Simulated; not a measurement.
# CClH, r2SCAN: a self-consistent calculation at fixed positions

Program: an electronic-structure code (development build), plane waves with its own PAW datasets. The system is an isolated atom, molecule or cluster in a periodic box.

## Input

Lengths are in Å, energies in eV and positions fractional. Keys for the starting density, mixing and convergence are left out.

```yaml
crystal:
  lattice:
    - [10.411948, 0.0, 0.0]
    - [0.0, 9.018422, 0.0]
    - [0.0, 0.0, 9.711214]
  atoms:
    - { symbol: C, position: [0.520290774, 0.494697017, 0.563695546], spin: 2.0 }
    - { symbol: Cl, position: [0.397267557, 0.463299036, 0.436304454], spin: 0.0 }
    - { symbol: H, position: [0.602732443, 0.536700964, 0.519962758], spin: 0.0 }
kpoints:
  mp_grid: { grid: [1, 1, 1], shift: [0.0, 0.0, 0.0] }
magnetization:
  spin_polarized: true
scf:
  occupations: { method: fermi_dirac }
hamiltonian:
  pseudopotentials: { kind: paw }
  xc: r2scan
basis:
  ecutwfc: 500
```

## Result

- Free energy: -1347.6691 eV per cell, -449.2230 eV per atom (its zero depends on the PAW datasets)
- Energy extrapolated to zero smearing: -1347.6691 eV per cell
- Valence electrons: 12
- k-points at the start of the run: 1
- Spin: collinear, with every site's spin moment under 0.01 μB

Electrons near each atom are the smooth valence density's integral over a sphere (radii in Å: C 1.06, Cl 1.28, H 0.66). The spheres may overlap, only waves up to 11 Å⁻¹ are summed, and the values aren't ionic charges.

| Atom | Electrons |
|---|---|
| C 1 | 3.69 |
| Cl 2 | 6.26 |
| H 3 | 0.95 |

Long-wave Fourier components of the smooth valence density, as its integral over the cell times exp(-iG·r), in electrons:

| h k l | d, Å | Re | Im |
|---|---|---|---|
| 1 0 0 | 10.412 | -9.83 | -3.00 |
| 0 0 1 | 9.711 | -10.4 | -0.89 |
| 0 1 0 | 9.018 | -10.9 | -1.43 |
| 1 0 1 | 7.102 | 6.81 | 2.93 |
| 1 0 -1 | 7.102 | 10.1 | 2.14 |
| 1 1 0 | 6.817 | 8.05 | 3.75 |
| 1 -1 0 | 6.817 | 9.91 | 1.54 |
| 0 1 1 | 6.608 | 8.97 | 1.95 |
| 0 1 -1 | 6.608 | 9.94 | 0.47 |
| 1 1 1 | 5.579 | -5.08 | -3.18 |
| 1 1 -1 | 5.579 | -8.79 | -3.15 |
| 1 -1 1 | 5.579 | -7.43 | -1.89 |
| 1 -1 -1 | 5.579 | -9.72 | -0.72 |
| 2 0 0 | 5.206 | 5.00 | 3.75 |

This state isn't known to be the ground state.
